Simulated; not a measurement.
# ThAs, r2SCAN: a self-consistent calculation at fixed positions

Program: an electronic-structure code (development build), plane waves with its own PAW datasets. The cell is a known structure type with other elements put in, at an estimated volume. It was generated, and needn't be a real material.

## Input

Lengths are in Å, energies in eV and positions fractional. Keys for the starting density, mixing and convergence are left out.

```yaml
crystal:
  lattice:
    - [0.0, 2.966372, 2.966372]
    - [2.966372, 0.0, 2.966372]
    - [2.966372, 2.966372, 0.0]
  atoms:
    - { symbol: Th, position: [0.0, 0.0, 0.0] }
    - { symbol: As, position: [0.5, 0.5, 0.5] }
kpoints:
  mp_grid: { grid: [5, 5, 5], shift: [0.0, 0.0, 0.0] }
magnetization:
  spin_polarized: false
scf:
  occupations: { method: fermi_dirac }
  lower_state_search: "off"
hamiltonian:
  pseudopotentials: { kind: paw }
  xc: r2scan
basis:
  ecutwfc: 500
```

## Result

- Free energy: -18112.3551 eV per cell, -9056.1776 eV per atom (its zero depends on the PAW datasets)
- Energy extrapolated to zero smearing: -18112.3348 eV per cell
- Valence electrons: 27
- k-points at the start of the run: 10
- Spin: not polarised

Electrons near each atom are the smooth valence density's integral over a sphere (radii in Å: Th 1.40, As 1.40). The spheres may overlap, only waves up to 11 Å⁻¹ are summed, and the values aren't ionic charges.

| Atom | Electrons |
|---|---|
| Th 1 | 8.52 |
| As 2 | 14.45 |

Long-wave Fourier components of the smooth valence density, as its integral over the cell times exp(-iG·r), in electrons:

| h k l | d, Å | Re | Im |
|---|---|---|---|
| 0 0 1 | 3.425 | -6.19 | 0.00 |
| 0 1 0 | 3.425 | -6.19 | 0.00 |
| 1 0 0 | 3.425 | -6.19 | 0.00 |
| 1 1 1 | 3.425 | -6.19 | 0.00 |
| 0 1 1 | 2.966 | 13.7 | 0.00 |
| 1 0 1 | 2.966 | 13.7 | 0.00 |
| 1 1 0 | 2.966 | 13.7 | 0.00 |
| 0 1 -1 | 2.098 | 8.79 | 0.00 |
| 1 0 -1 | 2.098 | 8.79 | 0.00 |
| 1 1 2 | 2.098 | 8.79 | 0.00 |
| 1 2 1 | 2.098 | 8.79 | 0.00 |
| 1 -1 0 | 2.098 | 8.79 | 0.00 |
| 2 1 1 | 2.098 | 8.79 | 0.00 |
| 0 1 2 | 1.789 | -5.76 | 0.00 |

This state isn't known to be the ground state.
